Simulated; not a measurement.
# S4SnFe, r2SCAN with spin-orbit coupling: a self-consistent calculation at fixed positions

Program: an electronic-structure code (development build), plane waves with its own PAW datasets. The cell is a known structure type with other elements put in, at an estimated volume. It was generated, and needn't be a real material.

## Input

Lengths are in Å, energies in eV and positions fractional. Keys for the starting density, mixing and convergence are left out.

```yaml
crystal:
  lattice:
    - [0.0, 5.62333, 0.0]
    - [5.62333, 0.0, 0.0]
    - [2.811665, 2.811665, -4.529265]
  atoms:
    - { symbol: S, position: [0.3691, 0.4359, 0.7396] }
    - { symbol: S, position: [0.5641, 0.1087, 0.2604] }
    - { symbol: S, position: [0.8913, 0.8245, 0.7396] }
    - { symbol: S, position: [0.1755, 0.6309, 0.2604] }
    - { symbol: Sn, position: [0.0, 0.0, 0.0] }
    - { symbol: Fe, position: [0.25, 0.75, 0.5], spin: 4, spin_axis: [0.46651, 0.46651, -0.75149] }
kpoints:
  mp_grid: { grid: [4, 4, 4], shift: [0.0, 0.0, 0.5] }
magnetization:
  noncollinear: true
  spin_orbit: true
scf:
  occupations: { method: fermi_dirac }
hamiltonian:
  pseudopotentials: { kind: paw_fr }
  xc: r2scan
basis:
  ecutwfc: 500
```

## Result

- Free energy: -14135.8923 eV per cell, -2355.9821 eV per atom (its zero depends on the PAW datasets)
- Energy extrapolated to zero smearing: -14135.8388 eV per cell
- Valence electrons: 54
- k-points at the start of the run: 64
- Spin: spinor wavefunctions
- Total spin moment of the cell: about (1.0, 1.0, -1.6) μB

Electrons near each atom are the smooth valence density's integral over a sphere (radii in Å: S 1.32, Sn 1.40, Fe 1.40). The spheres may overlap, only waves up to 11 Å⁻¹ are summed, and the values aren't ionic charges. The spin moments are the program's own, under a smooth weight round each atom that overlaps its neighbours', so an atom can show some of a neighbour's spin and they needn't add up to the total.

| Atom | Electrons | Spin moment (x, y, z), μB |
|---|---|---|
| S 1 | 5.40 | 0.03, 0.03, -0.05 |
| S 2 | 5.40 | 0.03, 0.03, -0.05 |
| S 3 | 5.40 | 0.03, 0.03, -0.05 |
| S 4 | 5.40 | 0.03, 0.03, -0.05 |
| Sn 5 | 12.25 | 0.01, 0.01, -0.02 |
| Fe 6 | 16.83 | 0.79, 0.79, -1.27 |

Long-wave Fourier components of the smooth valence density, as its integral over the cell times exp(-iG·r), in electrons:

| h k l | d, Å | Re | Im |
|---|---|---|---|
| 0 1 0 | 4.778 | 9.12 | 16.3 |
| 0 1 1 | 4.778 | 9.12 | -16.3 |
| 1 0 0 | 4.778 | 9.12 | -16.3 |
| 1 0 1 | 4.778 | 9.12 | 16.3 |
| 0 0 1 | 4.529 | -4.10 | 0.00 |
| 1 1 1 | 3.976 | -3.56 | 0.00 |
| 1 -1 0 | 3.976 | -3.56 | 0.00 |
| 1 1 0 | 2.988 | 19.5 | 9.68 |
| 1 1 2 | 2.988 | 19.5 | -9.68 |
| 1 -1 1 | 2.988 | 19.5 | 9.68 |
| 1 -1 -1 | 2.988 | 19.5 | -9.68 |
| 0 2 1 | 2.812 | 10.5 | 0.00 |
| 2 0 1 | 2.812 | 10.5 | 0.00 |
| 0 1 2 | 2.660 | 8.08 | 9.43 |

This state isn't known to be the ground state.
